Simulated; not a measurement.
# V16Zr8, r2SCAN: a self-consistent calculation at fixed positions

Program: an electronic-structure code (development build), plane waves with its own PAW datasets. The cell is disordered. It was generated, and needn't be a real material.

## Input

Lengths are in Å, energies in eV and positions fractional. Keys for the starting density, mixing and convergence are left out.

```yaml
crystal:
  lattice:
    - [6.817333, -0.522648, -0.202942]
    - [0.34126, 9.123656, 1.476608]
    - [0.663367, -0.33314, 7.266106]
  atoms:
    - { symbol: V, position: [0.468062, 0.29946, 0.608355] }
    - { symbol: V, position: [0.948417, 0.51468, 0.973498] }
    - { symbol: V, position: [0.247739, 0.103631, 0.252845] }
    - { symbol: V, position: [0.926441, 0.240315, 0.210447] }
    - { symbol: V, position: [0.88984, 0.234764, 0.660857] }
    - { symbol: V, position: [0.609129, 0.913742, 0.161557] }
    - { symbol: V, position: [0.771295, 0.62127, 0.592879] }
    - { symbol: V, position: [0.596697, 0.132247, 0.371061] }
    - { symbol: V, position: [0.457235, 0.873639, 0.501425] }
    - { symbol: V, position: [0.154357, 0.291859, 0.907005] }
    - { symbol: V, position: [0.23878, 0.838824, 0.163843] }
    - { symbol: V, position: [0.535477, 0.7612, 0.835883] }
    - { symbol: V, position: [0.80133, 0.926413, 0.618959] }
    - { symbol: V, position: [0.150706, 0.757428, 0.850495] }
    - { symbol: V, position: [0.287235, 0.569214, 0.105747] }
    - { symbol: V, position: [0.092599, 0.779486, 0.501394] }
    - { symbol: Zr, position: [0.643591, 0.433041, 0.278689] }
    - { symbol: Zr, position: [0.506371, 0.151738, 0.946375] }
    - { symbol: Zr, position: [0.869822, 0.706033, 0.224094] }
    - { symbol: Zr, position: [0.570358, 0.46068, 0.88778] }
    - { symbol: Zr, position: [0.380568, 0.582558, 0.543206] }
    - { symbol: Zr, position: [0.970091, 0.014851, 0.001772] }
    - { symbol: Zr, position: [0.040678, 0.458533, 0.405811] }
    - { symbol: Zr, position: [0.175796, 0.036755, 0.644693] }
kpoints:
  mp_grid: { grid: [3, 2, 3], shift: [0.0, 0.0, 0.0] }
magnetization:
  spin_polarized: false
scf:
  occupations: { method: cold, width: 0.1036 }
  lower_state_search: "off"
hamiltonian:
  pseudopotentials: { kind: paw }
  xc: r2scan
basis:
  ecutwfc: 500
```

## Result

- Free energy: -80214.6838 eV per cell, -3342.2785 eV per atom (its zero depends on the PAW datasets)
- Energy extrapolated to zero smearing: -80214.6808 eV per cell
- Valence electrons: 304
- k-points at the start of the run: 10
- Spin: not polarised

Electrons near each atom are the smooth valence density's integral over a sphere (radii in Å: V 1.40, Zr 1.40). The spheres may overlap, only waves up to 11 Å⁻¹ are summed, and the values aren't ionic charges.

| Atom | Electrons |
|---|---|
| V 1 | 12.17 |
| V 2 | 12.16 |
| V 3 | 12.12 |
| V 4 | 12.20 |
| V 5 | 11.92 |
| V 6 | 12.21 |
| V 7 | 12.19 |
| V 8 | 12.22 |
| V 9 | 12.31 |
| V 10 | 12.08 |
| V 11 | 12.31 |
| V 12 | 12.04 |
| V 13 | 12.01 |
| V 14 | 12.20 |
| V 15 | 12.13 |
| V 16 | 12.41 |
| Zr 17 | 10.25 |
| Zr 18 | 10.10 |
| Zr 19 | 10.30 |
| Zr 20 | 10.31 |
| Zr 21 | 10.23 |
| Zr 22 | 10.19 |
| Zr 23 | 10.25 |
| Zr 24 | 10.22 |

Long-wave Fourier components of the smooth valence density, as its integral over the cell times exp(-iG·r), in electrons:

| h k l | d, Å | Re | Im |
|---|---|---|---|
| 0 1 0 | 9.173 | 5.28 | 11.4 |
| 0 0 1 | 7.236 | -4.02 | -4.23 |
| 1 0 0 | 6.817 | 2.88 | -6.57 |
| 0 1 1 | 6.046 | -11.3 | -11.1 |
| 1 -1 0 | 5.611 | -15.4 | -6.27 |
| 0 1 -1 | 5.375 | -3.74 | 1.46 |
| 1 1 0 | 5.342 | 4.51 | -7.90 |
| 1 0 1 | 5.145 | 8.63 | -16.5 |
| 1 0 -1 | 4.797 | 12.4 | -10.6 |
| 0 2 0 | 4.586 | -12.2 | 0.31 |
| 1 1 1 | 4.580 | -1.52 | 5.07 |
| 1 -1 -1 | 4.469 | 5.60 | -13.6 |
| 1 -1 1 | 4.400 | -3.87 | 36.6 |
| 0 2 1 | 4.104 | 0.36 | -20.7 |

This state isn't known to be the ground state.
